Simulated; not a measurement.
# Ga2Ca2N2, HSE06: a self-consistent calculation at fixed positions

Program: an electronic-structure code (development build), plane waves with its own PAW datasets. The cell is strained, with displaced atoms. It was generated, and needn't be a real material.

## Input

Lengths are in Å, energies in eV and positions fractional. Keys for the starting density, mixing and convergence are left out.

```yaml
crystal:
  lattice:
    - [3.633352, 0.028149, -0.004638]
    - [0.028149, 3.672613, -0.03818]
    - [-0.009819, -0.08083, 7.805446]
  atoms:
    - { symbol: Ga, position: [0.979709, 0.531821, 0.098749] }
    - { symbol: Ga, position: [0.538329, 0.034197, 0.927424] }
    - { symbol: Ca, position: [0.014346, 0.504511, 0.659533] }
    - { symbol: Ca, position: [0.531307, 0.02071, 0.339203] }
    - { symbol: "N", position: [0.012001, 0.502745, 0.338683] }
    - { symbol: "N", position: [0.481454, 0.020438, 0.648369] }
kpoints:
  mp_grid: { grid: [3, 3, 2], shift: [0, 0, 0] }
magnetization:
  spin_polarized: false
scf:
  occupations: { method: fermi_dirac }
hamiltonian:
  pseudopotentials: { kind: paw }
  xc: hse06
basis:
  ecutwfc: 420
```

## Result

The hybrid ran on the mesh above. Its free energy and density were then corrected to a 5×5×3 mesh, by adding the change that a PBE run showed between the two meshes.

- Free energy: -11972.9302 eV per cell, -1995.4884 eV per atom (its zero depends on the PAW datasets)
- Valence electrons: 56
- k-points at the start of the run: 10
- Spin: not polarised

Electrons near each atom are the smooth valence density's integral over a sphere (radii in Å: Ga 1.40, Ca 1.40, N 1.02). The spheres may overlap, only waves up to 11 Å⁻¹ are summed, and the values aren't ionic charges.

| Atom | Electrons |
|---|---|
| Ga 1 | 12.24 |
| Ga 2 | 11.88 |
| Ca 3 | 8.47 |
| Ca 4 | 8.54 |
| N 5 | 4.78 |
| N 6 | 4.67 |

Long-wave Fourier components of the smooth valence density, as its integral over the cell times exp(-iG·r), in electrons:

| h k l | d, Å | Re | Im |
|---|---|---|---|
| 0 0 1 | 7.804 | 5.72 | -1.95 |
| 0 0 2 | 3.902 | 0.77 | -1.95 |
| 0 1 0 | 3.672 | -0.11 | -1.26 |
| 1 0 0 | 3.633 | 0.32 | 3.56 |
| 0 1 -1 | 3.349 | -1.03 | -5.21 |
| 1 0 -1 | 3.296 | -1.75 | 8.70 |
| 0 1 1 | 3.296 | 2.19 | 5.77 |
| 1 0 1 | 3.291 | 0.84 | -2.47 |
| 0 1 -2 | 2.702 | -0.50 | -18.0 |
| 1 0 -2 | 2.662 | -0.74 | 19.3 |
| 1 0 2 | 2.656 | -4.73 | -16.0 |
| 0 1 2 | 2.647 | 6.06 | 17.4 |
| 1 1 0 | 2.603 | -31.4 | 6.76 |
| 0 0 3 | 2.601 | 15.4 | 1.00 |

This state isn't known to be the ground state.
